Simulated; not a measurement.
# Pd4In2, PBEsol with spin-orbit coupling: a self-consistent calculation at fixed positions

Program: an electronic-structure code (development build), plane waves with its own PAW datasets. The cell is a known structure type with other elements put in, at an estimated volume. It was generated, and needn't be a real material.

## Input

Lengths are in Å, energies in eV and positions fractional. Keys for the starting density, mixing and convergence are left out.

```yaml
crystal:
  lattice:
    - [2.17978967, 3.77550571, 0.0]
    - [-2.17978967, 3.77550571, 0.0]
    - [0.0, 0.0, 5.3527154]
  atoms:
    - { symbol: Pd, position: [0.0, 0.0, 0.0], spin: 1, spin_axis: [0.0, 0.0, 1.0] }
    - { symbol: Pd, position: [0.0, 0.0, 0.5], spin: 1, spin_axis: [0.0, 0.0, 1.0] }
    - { symbol: In, position: [0.3333, 0.3334, 0.25] }
    - { symbol: In, position: [0.6666, 0.6667, 0.75] }
    - { symbol: Pd, position: [0.3333, 0.3334, 0.75], spin: 1, spin_axis: [0.0, 0.0, 1.0] }
    - { symbol: Pd, position: [0.6666, 0.6667, 0.25], spin: 1, spin_axis: [0.0, 0.0, 1.0] }
kpoints:
  mp_grid: { grid: [5, 5, 4], shift: [0.0, 0.0, 0.0] }
magnetization:
  noncollinear: true
  spin_orbit: true
scf:
  occupations: { method: fermi_dirac }
hamiltonian:
  pseudopotentials: { kind: paw_fr }
  xc: pbesol
basis:
  ecutwfc: 420
```

## Result

- Free energy: -38691.7069 eV per cell, -6448.6178 eV per atom (its zero depends on the PAW datasets)
- Energy extrapolated to zero smearing: -38691.6667 eV per cell
- Valence electrons: 98
- k-points at the start of the run: 45
- Spin: spinor wavefunctions, with every site's spin moment under 0.01 μB

Electrons near each atom are the smooth valence density's integral over a sphere (radii in Å: Pd 1.40, In 1.40). The spheres may overlap, only waves up to 11 Å⁻¹ are summed, and the values aren't ionic charges.

| Atom | Electrons |
|---|---|
| Pd 1 | 17.49 |
| Pd 2 | 17.49 |
| In 3 | 11.94 |
| In 4 | 11.94 |
| Pd 5 | 17.67 |
| Pd 6 | 17.67 |

Long-wave Fourier components of the smooth valence density, as the integral over the cell of the density times exp(-iG·r), in electrons:

| h k l | d, Å | Re | Im |
|---|---|---|---|
| 0 1 0 | 3.776 | 4.58 | 0.01 |
| 1 0 0 | 3.776 | 4.58 | -0.01 |
| 1 1 0 | 3.776 | 4.59 | 0.00 |
| 0 1 1 | 3.085 | 7.24 | 0.00 |
| 0 1 -1 | 3.085 | -7.24 | 0.00 |
| 1 0 1 | 3.085 | 7.24 | 0.00 |
| 1 0 -1 | 3.085 | -7.24 | 0.00 |
| 1 1 1 | 3.085 | -7.24 | 0.00 |
| 1 1 -1 | 3.085 | 7.24 | 0.00 |
| 0 0 2 | 2.676 | -13.6 | 0.00 |
| 0 1 2 | 2.183 | 30.4 | 0.00 |
| 0 1 -2 | 2.183 | 30.4 | 0.00 |
| 1 0 2 | 2.183 | 30.4 | 0.00 |
| 1 0 -2 | 2.183 | 30.4 | 0.00 |

This state isn't known to be the ground state.
